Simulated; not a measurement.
# MnO3Ba, PBE: a self-consistent calculation at fixed positions

Program: an electronic-structure code (development build), plane waves with its own PAW datasets. The cell is a known structure type with other elements put in, at an estimated volume. It was generated, and needn't be a real material.

## Input

Lengths are in Å, energies in eV and positions fractional. Keys for the starting density, mixing and convergence are left out.

```yaml
crystal:
  lattice:
    - [3.8709229, 0.0, 0.0]
    - [0.0, 3.8709229, 0.0]
    - [0.0, 0.0, 3.8709229]
  atoms:
    - { symbol: Mn, position: [0.0, 0.0, 0.0], spin: 4.5 }
    - { symbol: O, position: [0.5, 0.0, 0.0] }
    - { symbol: O, position: [0.0, 0.5, 0.0] }
    - { symbol: O, position: [0.0, 0.0, 0.5] }
    - { symbol: Ba, position: [0.5, 0.5, 0.5] }
kpoints:
  mp_grid: { grid: [5, 5, 5], shift: [0.0, 0.0, 0.0] }
magnetization:
  spin_polarized: true
scf:
  occupations: { method: fermi_dirac, width: 0.0196 }
hamiltonian:
  pseudopotentials: { kind: paw }
  xc: pbe
basis:
  ecutwfc: 420
```

## Result

- Free energy: -11553.8812 eV per cell, -2310.7762 eV per atom (its zero depends on the PAW datasets)
- Energy extrapolated to zero smearing: -11553.8804 eV per cell
- Valence electrons: 43
- k-points at the start of the run: 10
- Spin: collinear
- Total spin moment of the cell: about 3.0 μB

Electrons near each atom are the smooth valence density's integral over a sphere (radii in Å: Mn 1.40, O 0.95, Ba 1.40). The spheres may overlap, only waves up to 11 Å⁻¹ are summed, and the values aren't ionic charges. The spin moments are the program's own, from other spheres that don't overlap.

| Atom | Electrons | Spin moment, μB |
|---|---|---|
| Mn 1 | 15.48 | 2.38 |
| O 2 | 5.70 | 0.08 |
| O 3 | 5.70 | 0.08 |
| O 4 | 5.70 | 0.08 |
| Ba 5 | 7.50 | 0.01 |

Long-wave Fourier components of the smooth valence density, as the integral over the cell of the density times exp(-iG·r), in electrons:

| h k l | d, Å | Re | Im |
|---|---|---|---|
| 0 0 1 | 3.871 | 11.5 | 0.00 |
| 0 1 0 | 3.871 | 11.5 | 0.00 |
| 1 0 0 | 3.871 | 11.5 | 0.00 |
| 0 1 1 | 2.737 | 8.24 | 0.00 |
| 0 1 -1 | 2.737 | 8.24 | 0.00 |
| 1 0 1 | 2.737 | 8.24 | 0.00 |
| 1 0 -1 | 2.737 | 8.24 | 0.00 |
| 1 1 0 | 2.737 | 8.24 | 0.00 |
| 1 -1 0 | 2.737 | 8.24 | 0.00 |
| 1 1 1 | 2.235 | -3.77 | 0.00 |
| 1 1 -1 | 2.235 | -3.77 | 0.00 |
| 1 -1 1 | 2.235 | -3.77 | 0.00 |
| 1 -1 -1 | 2.235 | -3.77 | 0.00 |
| 0 0 2 | 1.935 | 16.6 | 0.00 |

This state isn't known to be the ground state.
